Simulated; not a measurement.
# LaO6Ba2Ru, r2SCAN: a self-consistent calculation at fixed positions

Program: an electronic-structure code (development build), plane waves with its own PAW datasets. The cell is strained, with displaced atoms. It was generated, and needn't be a real material.

## Input

Lengths are in Å, energies in eV and positions fractional. Keys for the starting density, mixing and convergence are left out.

```yaml
crystal:
  lattice:
    - [2.960585, 3.037882, 4.248962]
    - [2.896225, -2.917282, 4.225173]
    - [5.947139, 0.067166, -0.029713]
  atoms:
    - { symbol: La, position: [0.506507, 0.487151, 0.996589] }
    - { symbol: O, position: [0.185955, 0.762982, 0.301087] }
    - { symbol: O, position: [0.787331, 0.250872, 0.709716] }
    - { symbol: O, position: [0.805724, 0.254829, 0.228294] }
    - { symbol: O, position: [0.202519, 0.755872, 0.761232] }
    - { symbol: Ba, position: [0.752996, 0.740191, 0.260723] }
    - { symbol: Ba, position: [0.249075, 0.270771, 0.736116] }
    - { symbol: Ru, position: [0.008688, 0.982874, 0.506379] }
    - { symbol: O, position: [0.248827, 0.187085, 0.276783] }
    - { symbol: O, position: [0.737443, 0.805354, 0.731875] }
kpoints:
  mp_grid: { grid: [4, 4, 4], shift: [0.5, 0.0, 0.5] }
magnetization:
  spin_polarized: false
scf:
  occupations: { method: fermi_dirac }
  lower_state_search: "off"
hamiltonian:
  pseudopotentials: { kind: paw }
  xc: r2scan
basis:
  ecutwfc: 500
```

## Result

- Free energy: -27505.2065 eV per cell, -2750.5206 eV per atom (its zero depends on the PAW datasets)
- Energy extrapolated to zero smearing: -27505.0760 eV per cell
- Valence electrons: 83
- k-points at the start of the run: 32
- Spin: not polarised

Electrons near each atom are the smooth valence density's integral over a sphere (radii in Å: La 1.40, O 0.95, Ba 1.40, Ru 1.40). The spheres may overlap, only waves up to 11 Å⁻¹ are summed, and the values aren't ionic charges.

| Atom | Electrons |
|---|---|
| La 1 | 8.52 |
| O 2 | 5.80 |
| O 3 | 5.75 |
| O 4 | 5.69 |
| O 5 | 5.73 |
| Ba 6 | 7.36 |
| Ba 7 | 7.36 |
| Ru 8 | 16.28 |
| O 9 | 5.73 |
| O 10 | 5.72 |

Long-wave Fourier components of the smooth valence density, as the integral over the cell of the density times exp(-iG·r), in electrons:

| h k l | d, Å | Re | Im |
|---|---|---|---|
| 0 0 1 | 4.909 | -9.97 | 0.85 |
| 1 0 0 | 4.901 | 12.2 | -0.12 |
| 0 1 0 | 4.853 | 8.68 | 0.82 |
| 1 1 1 | 4.837 | -10.2 | 0.26 |
| 1 0 1 | 4.255 | -17.8 | 0.66 |
| 1 1 0 | 4.252 | 17.5 | 0.46 |
| 0 1 1 | 4.161 | -18.0 | -2.43 |
| 0 1 -1 | 3.013 | -12.0 | -1.45 |
| 2 1 1 | 3.002 | -12.1 | 0.11 |
| 1 0 -1 | 3.002 | -12.1 | 2.51 |
| 1 -1 0 | 2.977 | 11.2 | -2.79 |
| 1 1 2 | 2.973 | 11.4 | 0.22 |
| 1 2 1 | 2.947 | -11.9 | -0.57 |
| 1 1 -1 | 2.574 | -1.53 | -1.03 |

This state isn't known to be the ground state.
